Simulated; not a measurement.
# CuO2Sr2P2, PBE: a self-consistent calculation at fixed positions

Program: an electronic-structure code (development build), plane waves with its own PAW datasets. The cell is a known structure type with other elements put in, at an estimated volume. It was generated, and needn't be a real material.

## Input

Lengths are in Å, energies in eV and positions fractional. Keys for the starting density, mixing and convergence are left out.

```yaml
crystal:
  lattice:
    - [0.0, 3.858152, 0.0]
    - [3.858152, 0.0, 0.0]
    - [1.929076, 1.929076, -7.472301]
  atoms:
    - { symbol: Cu, position: [0.0, 0.0, 0.0] }
    - { symbol: O, position: [0.5, 0.0, 0.0] }
    - { symbol: O, position: [0.0, 0.5, 0.0] }
    - { symbol: Sr, position: [0.3957, 0.3957, 0.2086] }
    - { symbol: Sr, position: [0.6043, 0.6043, 0.7914] }
    - { symbol: P, position: [0.1826, 0.1826, 0.6348] }
    - { symbol: P, position: [0.8174, 0.8174, 0.3652] }
kpoints:
  mp_grid: { grid: [5, 5, 3], shift: [0.0, 0.0, 0.5] }
magnetization:
  spin_polarized: false
scf:
  occupations: { method: fermi_dirac }
  lower_state_search: "off"
hamiltonian:
  pseudopotentials: { kind: paw }
  xc: pbe
basis:
  ecutwfc: 420
```

## Result

- Free energy: -16360.2793 eV per cell, -2337.1828 eV per atom (its zero depends on the PAW datasets)
- Energy extrapolated to zero smearing: -16360.1934 eV per cell
- Valence electrons: 61
- k-points at the start of the run: 24
- Spin: not polarised

Electrons near each atom are the smooth valence density's integral over a sphere (radii in Å: Cu 1.40, O 0.95, Sr 1.40, P 1.39). The spheres may overlap, only waves up to 11 Å⁻¹ are summed, and the values aren't ionic charges.

| Atom | Electrons |
|---|---|
| Cu 1 | 19.36 |
| O 2 | 5.72 |
| O 3 | 5.72 |
| Sr 4 | 8.29 |
| Sr 5 | 8.29 |
| P 6 | 4.19 |
| P 7 | 4.19 |

Long-wave Fourier components of the smooth valence density, as its integral over the cell times exp(-iG·r), in electrons:

| h k l | d, Å | Re | Im |
|---|---|---|---|
| 0 0 1 | 7.472 | 28.3 | 0.00 |
| 0 0 2 | 3.736 | 15.0 | 0.00 |
| 0 1 0 | 3.736 | 8.50 | 0.00 |
| 0 1 1 | 3.736 | 8.50 | 0.00 |
| 1 0 0 | 3.736 | 8.50 | 0.00 |
| 1 0 1 | 3.736 | 8.50 | 0.00 |
| 0 1 2 | 3.050 | 14.7 | 0.00 |
| 0 1 -1 | 3.050 | 14.7 | 0.00 |
| 1 0 2 | 3.050 | 14.7 | 0.00 |
| 1 0 -1 | 3.050 | 14.7 | 0.00 |
| 1 1 1 | 2.728 | 16.3 | 0.00 |
| 1 -1 0 | 2.728 | 16.3 | 0.00 |
| 1 1 0 | 2.563 | 5.92 | 0.00 |
| 1 1 2 | 2.563 | 5.92 | 0.00 |

This state isn't known to be the ground state.
